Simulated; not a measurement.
# Pt4Gd2, PBE: a self-consistent calculation at fixed positions

Program: an electronic-structure code (development build), plane waves with its own PAW datasets. The cell matches entry 1522996 of the Crystallography Open Database, at 0.966 times its volume per atom.

## Input

Lengths are in Å, energies in eV and positions fractional. Keys for the starting density, mixing and convergence are left out.

```yaml
crystal:
  lattice:
    - [0.0, 3.77357189, 3.77357189]
    - [3.77357189, 0.0, 3.77357189]
    - [3.77357189, 3.77357189, 0.0]
  atoms:
    - { symbol: Pt, position: [0.625, 0.625, 0.625] }
    - { symbol: Pt, position: [0.125, 0.625, 0.625] }
    - { symbol: Pt, position: [0.625, 0.625, 0.125] }
    - { symbol: Pt, position: [0.625, 0.125, 0.625] }
    - { symbol: Gd, position: [0.0, 0.0, 0.0], spin: 7.0 }
    - { symbol: Gd, position: [0.25, 0.25, 0.25], spin: 7.0 }
kpoints:
  mp_grid: { grid: [4, 4, 4], shift: [0.0, 0.0, 0.0] }
magnetization:
  spin_polarized: true
scf:
  occupations: { method: cold, width: 0.0453 }
hamiltonian:
  pseudopotentials: { kind: paw }
  xc: pbe
basis:
  ecutwfc: 420
```

## Result

- Free energy: -68762.7959 eV per cell, -11460.4660 eV per atom (its zero depends on the PAW datasets)
- Energy extrapolated to zero smearing: -68762.7963 eV per cell
- Valence electrons: 108
- k-points at the start of the run: 8
- Spin: collinear
- Total spin moment of the cell: about 14.0 μB

Electrons near each atom are the smooth valence density's integral over a sphere (radii in Å: Pt 1.40, Gd 1.40). The spheres may overlap, only waves up to 11 Å⁻¹ are summed, and the values aren't ionic charges. The spin moments are the program's own, from other spheres that don't overlap.

| Atom | Electrons | Spin moment, μB |
|---|---|---|
| Pt 1 | 17.23 | -0.01 |
| Pt 2 | 17.23 | -0.01 |
| Pt 3 | 17.23 | -0.01 |
| Pt 4 | 17.23 | -0.01 |
| Gd 5 | 15.82 | 6.95 |
| Gd 6 | 15.82 | 6.95 |

Long-wave Fourier components of the smooth valence density, as its integral over the cell times exp(-iG·r), in electrons:

| h k l | d, Å | Re | Im |
|---|---|---|---|
| 0 1 0 | 4.357 | -6.42 | 6.42 |
| 1 0 0 | 4.357 | -6.42 | 6.42 |
| 1 1 1 | 4.357 | -6.42 | -6.42 |
| 0 0 1 | 4.357 | -6.42 | 6.42 |
| 0 1 -1 | 2.668 | 18.5 | 0.00 |
| 1 0 -1 | 2.668 | 18.5 | 0.00 |
| 1 2 1 | 2.668 | 18.5 | 0.00 |
| 1 -1 0 | 2.668 | 18.5 | 0.00 |
| 2 1 1 | 2.668 | 18.5 | 0.00 |
| 1 1 2 | 2.668 | 18.5 | 0.00 |
| 0 2 1 | 2.276 | 18.9 | 18.9 |
| 1 1 -1 | 2.276 | 18.9 | -18.9 |
| 1 2 0 | 2.276 | 18.9 | 18.9 |
| 1 -1 1 | 2.276 | 18.9 | -18.9 |

This state isn't known to be the ground state.
